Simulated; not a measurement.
# BaZr2S2, r2SCAN: a self-consistent calculation at fixed positions

Program: an electronic-structure code (development build), plane waves with its own PAW datasets. The cell is a known structure type with other elements put in, then strained and with its atoms displaced. It was generated, and needn't be a real material.

## Input

Lengths are in Å, energies in eV and positions fractional. Keys for the starting density, mixing and convergence are left out.

```yaml
crystal:
  lattice:
    - [4.316018, -0.047936, 0.031669]
    - [-2.199523, 3.827815, -0.014353]
    - [0.051944, 0.002805, 7.05966]
  atoms:
    - { symbol: Ba, position: [0.996128, 0.997841, 0.997761] }
    - { symbol: Zr, position: [0.343318, 0.654734, 0.624434] }
    - { symbol: Zr, position: [0.644664, 0.358765, 0.394513] }
    - { symbol: S, position: [0.366741, 0.679967, 0.264983] }
    - { symbol: S, position: [0.679677, 0.366954, 0.75485] }
kpoints:
  mp_grid: { grid: [5, 5, 3], shift: [0.5, 0.0, 0.5] }
magnetization:
  spin_polarized: false
scf:
  occupations: { method: fermi_dirac }
  lower_state_search: "off"
hamiltonian:
  pseudopotentials: { kind: paw }
  xc: r2scan
basis:
  ecutwfc: 500
```

## Result

- Free energy: -16172.1373 eV per cell, -3234.4275 eV per atom (its zero depends on the PAW datasets)
- Energy extrapolated to zero smearing: -16172.0900 eV per cell
- Valence electrons: 46
- k-points at the start of the run: 38
- Spin: not polarised

Electrons near each atom are the smooth valence density's integral over a sphere (radii in Å: Ba 1.40, Zr 1.40, S 1.32). The spheres may overlap, only waves up to 11 Å⁻¹ are summed, and the values aren't ionic charges.

| Atom | Electrons |
|---|---|
| Ba 1 | 7.49 |
| Zr 2 | 10.25 |
| Zr 3 | 10.24 |
| S 4 | 5.57 |
| S 5 | 5.59 |

Long-wave Fourier components of the smooth valence density, as its integral over the cell times exp(-iG·r), in electrons:

| h k l | d, Å | Re | Im |
|---|---|---|---|
| 0 0 1 | 7.059 | -7.91 | 1.07 |
| 0 1 0 | 3.803 | -8.07 | 1.04 |
| 1 -1 0 | 3.789 | -2.33 | -0.31 |
| 1 0 0 | 3.718 | -7.74 | 0.35 |
| 0 0 2 | 3.530 | -0.24 | 0.72 |
| 1 -1 1 | 3.356 | 4.60 | -0.37 |
| 0 1 1 | 3.350 | 8.35 | -0.90 |
| 0 1 -1 | 3.347 | 12.1 | 0.67 |
| 1 -1 -1 | 3.321 | 9.55 | 1.20 |
| 1 0 1 | 3.308 | 12.0 | 0.96 |
| 1 0 -1 | 3.272 | 7.89 | -0.49 |
| 1 -1 2 | 2.599 | 12.8 | -0.42 |
| 0 1 2 | 2.588 | 11.4 | -1.59 |
| 0 1 -2 | 2.586 | -3.71 | -0.77 |

This state isn't known to be the ground state.
